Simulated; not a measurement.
# Sc6RhTe2, PBE: a self-consistent calculation at fixed positions

Program: an electronic-structure code (development build), plane waves with its own PAW datasets. The cell matches entry 4344167 of the Crystallography Open Database, at 1.029 times its volume per atom.

## Input

Lengths are in Å, energies in eV and positions fractional. Keys for the starting density, mixing and convergence are left out.

```yaml
crystal:
  lattice:
    - [3.895694, 6.747536, 0.0]
    - [-3.895694, 6.747536, 0.0]
    - [0.0, 0.0, 3.874393]
  atoms:
    - { symbol: Sc, position: [0.242, 0.758, 0.0] }
    - { symbol: Sc, position: [0.758, 0.0, 0.0] }
    - { symbol: Sc, position: [0.0, 0.242, 0.0] }
    - { symbol: Sc, position: [0.6068, 0.3932, 0.5] }
    - { symbol: Sc, position: [0.3932, 0.0, 0.5] }
    - { symbol: Sc, position: [0.0, 0.6068, 0.5] }
    - { symbol: Rh, position: [0.0, 0.0, 0.5] }
    - { symbol: Te, position: [0.3333, 0.3334, 0.0] }
    - { symbol: Te, position: [0.6667, 0.6666, 0.0] }
kpoints:
  mp_grid: { grid: [3, 3, 5], shift: [0.0, 0.0, 0.5] }
magnetization:
  spin_polarized: false
scf:
  occupations: { method: fermi_dirac }
  lower_state_search: "off"
hamiltonian:
  pseudopotentials: { kind: paw }
  xc: pbe
basis:
  ecutwfc: 420
```

## Result

- Free energy: -33184.9704 eV per cell, -3687.2189 eV per atom (its zero depends on the PAW datasets)
- Energy extrapolated to zero smearing: -33184.8046 eV per cell
- Valence electrons: 115
- k-points at the start of the run: 12
- Spin: not polarised

Electrons near each atom are the smooth valence density's integral over a sphere (radii in Å: Sc 1.40, Rh 1.40, Te 1.40). The spheres may overlap, only waves up to 11 Å⁻¹ are summed, and the values aren't ionic charges.

| Atom | Electrons |
|---|---|
| Sc 1 | 9.58 |
| Sc 2 | 9.58 |
| Sc 3 | 9.58 |
| Sc 4 | 9.46 |
| Sc 5 | 9.46 |
| Sc 6 | 9.46 |
| Rh 7 | 16.34 |
| Te 8 | 14.25 |
| Te 9 | 14.25 |

Long-wave Fourier components of the smooth valence density, as its integral over the cell times exp(-iG·r), in electrons:

| h k l | d, Å | Re | Im |
|---|---|---|---|
| 0 1 0 | 6.747 | 6.54 | 0.00 |
| 1 0 0 | 6.747 | 6.56 | 0.00 |
| 1 1 0 | 6.747 | 6.56 | 0.00 |
| 1 2 0 | 3.896 | 18.5 | -2.44 |
| 1 -1 0 | 3.896 | 18.5 | -2.44 |
| 2 1 0 | 3.896 | 18.5 | 2.44 |
| 0 0 1 | 3.874 | 9.75 | 0.00 |
| 0 2 0 | 3.374 | 4.50 | 0.00 |
| 2 0 0 | 3.374 | 4.48 | 0.00 |
| 2 2 0 | 3.374 | 4.48 | 0.00 |
| 0 1 1 | 3.360 | -10.5 | 0.00 |
| 0 1 -1 | 3.360 | -10.5 | 0.00 |
| 1 0 1 | 3.360 | -10.5 | 0.00 |
| 1 0 -1 | 3.360 | -10.5 | 0.00 |

This state isn't known to be the ground state.
